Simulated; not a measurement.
# Zn2Al4O8, r2SCAN: a self-consistent calculation at fixed positions

Program: an electronic-structure code (development build), plane waves with its own PAW datasets. The cell is strained, with displaced atoms. It was generated, and needn't be a real material.

## Input

Lengths are in Å, energies in eV and positions fractional. Keys for the starting density, mixing and convergence are left out.

```yaml
crystal:
  lattice:
    - [-0.009695, 4.090652, 4.131642]
    - [4.155759, -0.026296, 4.148242]
    - [4.149721, 4.101216, -0.020259]
  atoms:
    - { symbol: Zn, position: [0.135215, 0.118625, 0.128311] }
    - { symbol: Zn, position: [0.866917, 0.878555, 0.877774] }
    - { symbol: Al, position: [0.487757, 0.507003, 0.504217] }
    - { symbol: Al, position: [0.998946, 0.498579, 0.498404] }
    - { symbol: Al, position: [0.494974, 0.506494, 0.001533] }
    - { symbol: Al, position: [0.495275, 0.001007, 0.499602] }
    - { symbol: O, position: [0.265422, 0.264651, 0.264907] }
    - { symbol: O, position: [0.290246, 0.740842, 0.732226] }
    - { symbol: O, position: [0.259938, 0.265638, 0.704614] }
    - { symbol: O, position: [0.732346, 0.289459, 0.742438] }
    - { symbol: O, position: [0.712471, 0.268078, 0.256732] }
    - { symbol: O, position: [0.741442, 0.734889, 0.729881] }
    - { symbol: O, position: [0.259421, 0.698644, 0.265342] }
    - { symbol: O, position: [0.739621, 0.745247, 0.282463] }
kpoints:
  mp_grid: { grid: [4, 4, 4], shift: [0.5, 0.5, 0.5] }
magnetization:
  spin_polarized: false
scf:
  occupations: { method: cold, width: 0.2833 }
  lower_state_search: "off"
hamiltonian:
  pseudopotentials: { kind: paw }
  xc: r2scan
basis:
  ecutwfc: 500
```

## Result

- Free energy: -13380.7512 eV per cell, -955.7679 eV per atom (its zero depends on the PAW datasets)
- Energy extrapolated to zero smearing: -13380.7512 eV per cell
- Valence electrons: 84
- k-points at the start of the run: 32
- Spin: not polarised

Electrons near each atom are the smooth valence density's integral over a sphere (radii in Å: Zn 1.40, Al 1.40, O 0.95). The spheres may overlap, only waves up to 11 Å⁻¹ are summed, and the values aren't ionic charges.

| Atom | Electrons |
|---|---|
| Zn 1 | 11.58 |
| Zn 2 | 11.73 |
| Al 3 | 3.21 |
| Al 4 | 3.44 |
| Al 5 | 3.36 |
| Al 6 | 3.32 |
| O 7 | 5.86 |
| O 8 | 5.85 |
| O 9 | 5.85 |
| O 10 | 5.83 |
| O 11 | 5.81 |
| O 12 | 5.84 |
| O 13 | 5.87 |
| O 14 | 5.83 |

Long-wave Fourier components of the smooth valence density, as the integral over the cell of the density times exp(-iG·r), in electrons:

| h k l | d, Å | Re | Im |
|---|---|---|---|
| 0 1 0 | 4.798 | 6.13 | 0.12 |
| 0 0 1 | 4.789 | 5.93 | -0.41 |
| 1 0 0 | 4.772 | 5.52 | -0.19 |
| 1 1 1 | 4.757 | -5.24 | 0.32 |
| 0 1 1 | 4.158 | 0.50 | -0.06 |
| 1 1 0 | 4.150 | -0.63 | 0.82 |
| 1 0 1 | 4.109 | -1.14 | 0.84 |
| 1 0 -1 | 2.938 | 17.5 | 1.08 |
| 1 2 1 | 2.936 | -18.0 | 1.27 |
| 0 1 -1 | 2.933 | 17.6 | -0.11 |
| 1 -1 0 | 2.928 | 17.6 | -0.15 |
| 1 1 2 | 2.917 | -17.8 | 0.64 |
| 2 1 1 | 2.907 | -17.5 | -0.57 |
| 0 2 1 | 2.508 | -8.95 | -0.21 |

This state isn't known to be the ground state.
